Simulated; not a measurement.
# Se2K4, PBE: a self-consistent calculation at fixed positions

Program: an electronic-structure code (development build), plane waves with its own PAW datasets. The cell is a known structure type with other elements put in, at an estimated volume. It was generated, and needn't be a real material.

## Input

Lengths are in Å, energies in eV and positions fractional. Keys for the starting density, mixing and convergence are left out.

```yaml
crystal:
  lattice:
    - [3.01527, 5.222595, 0.0]
    - [-3.01527, 5.222595, 0.0]
    - [0.0, 0.0, 8.276402]
  atoms:
    - { symbol: Se, position: [0.3333, 0.3334, 0.25] }
    - { symbol: Se, position: [0.6666, 0.6667, 0.75] }
    - { symbol: K, position: [0.0, 0.0, 0.0] }
    - { symbol: K, position: [0.0, 0.0, 0.5] }
    - { symbol: K, position: [0.6667, 0.6666, 0.25] }
    - { symbol: K, position: [0.3334, 0.3333, 0.75] }
kpoints:
  mp_grid: { grid: [4, 4, 2], shift: [0.0, 0.0, 0.5] }
magnetization:
  spin_polarized: false
scf:
  occupations: { method: fermi_dirac }
  lower_state_search: "off"
hamiltonian:
  pseudopotentials: { kind: paw }
  xc: pbe
basis:
  ecutwfc: 420
```

## Result

- Free energy: -17094.8289 eV per cell, -2849.1381 eV per atom (its zero depends on the PAW datasets)
- Energy extrapolated to zero smearing: -17094.8287 eV per cell
- Valence electrons: 68
- k-points at the start of the run: 7
- Spin: not polarised

Electrons near each atom are the smooth valence density's integral over a sphere (radii in Å: Se 1.40, K 1.40). The spheres may overlap, only waves up to 11 Å⁻¹ are summed, and the values aren't ionic charges.

| Atom | Electrons |
|---|---|
| Se 1 | 14.86 |
| Se 2 | 14.86 |
| K 3 | 7.78 |
| K 4 | 7.78 |
| K 5 | 7.80 |
| K 6 | 7.80 |

Long-wave Fourier components of the smooth valence density, as the integral over the cell of the density times exp(-iG·r), in electrons:

| h k l | d, Å | Re | Im |
|---|---|---|---|
| 0 1 0 | 5.223 | -7.32 | 0.00 |
| 1 0 0 | 5.223 | -7.32 | 0.00 |
| 1 1 0 | 5.223 | -7.31 | 0.00 |
| 0 1 1 | 4.417 | -11.9 | 0.01 |
| 0 1 -1 | 4.417 | 11.9 | -0.01 |
| 1 0 1 | 4.417 | -11.9 | -0.01 |
| 1 0 -1 | 4.417 | 11.9 | 0.01 |
| 1 1 1 | 4.417 | 11.9 | 0.00 |
| 1 1 -1 | 4.417 | -11.9 | 0.00 |
| 0 0 2 | 4.138 | -26.1 | 0.00 |
| 0 1 2 | 3.243 | 27.6 | 0.00 |
| 0 1 -2 | 3.243 | 27.6 | 0.00 |
| 1 0 2 | 3.243 | 27.6 | 0.00 |
| 1 0 -2 | 3.243 | 27.6 | 0.00 |

This state isn't known to be the ground state.
